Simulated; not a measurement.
# Ni10Eu2, r2SCAN: a self-consistent calculation at fixed positions

Program: an electronic-structure code (development build), plane waves with its own PAW datasets. The cell is strained, with displaced atoms. It was generated, and needn't be a real material.

## Input

Lengths are in Å, energies in eV and positions fractional. Keys for the starting density, mixing and convergence are left out.

```yaml
crystal:
  lattice:
    - [2.413057, 4.161085, 0.008508]
    - [-2.411058, 4.159931, 0.008219]
    - [0.000465, 0.015546, 7.71951]
  atoms:
    - { symbol: Ni, position: [0.497904, 0.497295, 0.253202] }
    - { symbol: Ni, position: [0.497624, 0.512941, 0.745127] }
    - { symbol: Ni, position: [0.507865, 0.998873, 0.259955] }
    - { symbol: Ni, position: [0.480281, 0.012894, 0.741417] }
    - { symbol: Ni, position: [0.999708, 0.484683, 0.249518] }
    - { symbol: Ni, position: [0.98997, 0.496753, 0.73325] }
    - { symbol: Eu, position: [0.993456, 0.983786, 0.002247] }
    - { symbol: Eu, position: [0.977897, 0.990503, 0.494094] }
    - { symbol: Ni, position: [0.320062, 0.3212, 0.004568] }
    - { symbol: Ni, position: [0.33115, 0.342396, 0.490096] }
    - { symbol: Ni, position: [0.664138, 0.643309, 0.993553] }
    - { symbol: Ni, position: [0.707494, 0.659705, 0.500594] }
kpoints:
  mp_grid: { grid: [4, 4, 3], shift: [0.5, 0.5, 0.5] }
magnetization:
  spin_polarized: false
scf:
  occupations: { method: fermi_dirac, width: 0.0915 }
  lower_state_search: standard
hamiltonian:
  pseudopotentials: { kind: paw }
  xc: r2scan
basis:
  ecutwfc: 500
```

## Result

- Free energy: -76000.4006 eV per cell, -6333.3667 eV per atom (its zero depends on the PAW datasets)
- Energy extrapolated to zero smearing: -76000.1958 eV per cell
- Valence electrons: 214
- k-points at the start of the run: 24
- Spin: not polarised

Electrons near each atom are the smooth valence density's integral over a sphere (radii in Å: Ni 1.38, Eu 1.40). The spheres may overlap, only waves up to 11 Å⁻¹ are summed, and the values aren't ionic charges.

| Atom | Electrons |
|---|---|
| Ni 1 | 18.06 |
| Ni 2 | 18.01 |
| Ni 3 | 18.07 |
| Ni 4 | 17.99 |
| Ni 5 | 18.10 |
| Ni 6 | 18.17 |
| Eu 7 | 14.86 |
| Eu 8 | 14.94 |
| Ni 9 | 17.95 |
| Ni 10 | 18.16 |
| Ni 11 | 18.00 |
| Ni 12 | 18.24 |

Long-wave Fourier components of the smooth valence density, as its integral over the cell times exp(-iG·r), in electrons:

| h k l | d, Å | Re | Im |
|---|---|---|---|
| 0 0 1 | 7.720 | -4.60 | -1.68 |
| 1 0 0 | 4.174 | -32.7 | 2.33 |
| 0 1 0 | 4.173 | -39.6 | -1.68 |
| 1 1 0 | 4.160 | -39.5 | 0.59 |
| 0 0 2 | 3.860 | -6.39 | -0.65 |
| 1 0 1 | 3.675 | -1.76 | -3.52 |
| 0 1 1 | 3.674 | -1.96 | -1.63 |
| 1 0 -1 | 3.669 | -1.74 | -2.95 |
| 1 1 1 | 3.669 | 9.14 | -5.11 |
| 0 1 -1 | 3.668 | 3.87 | -1.11 |
| 1 1 -1 | 3.656 | 0.46 | -4.91 |
| 1 0 2 | 2.837 | 22.0 | -0.60 |
| 0 1 2 | 2.836 | 15.9 | 4.32 |
| 1 1 2 | 2.835 | 15.3 | 7.86 |

This state isn't known to be the ground state.
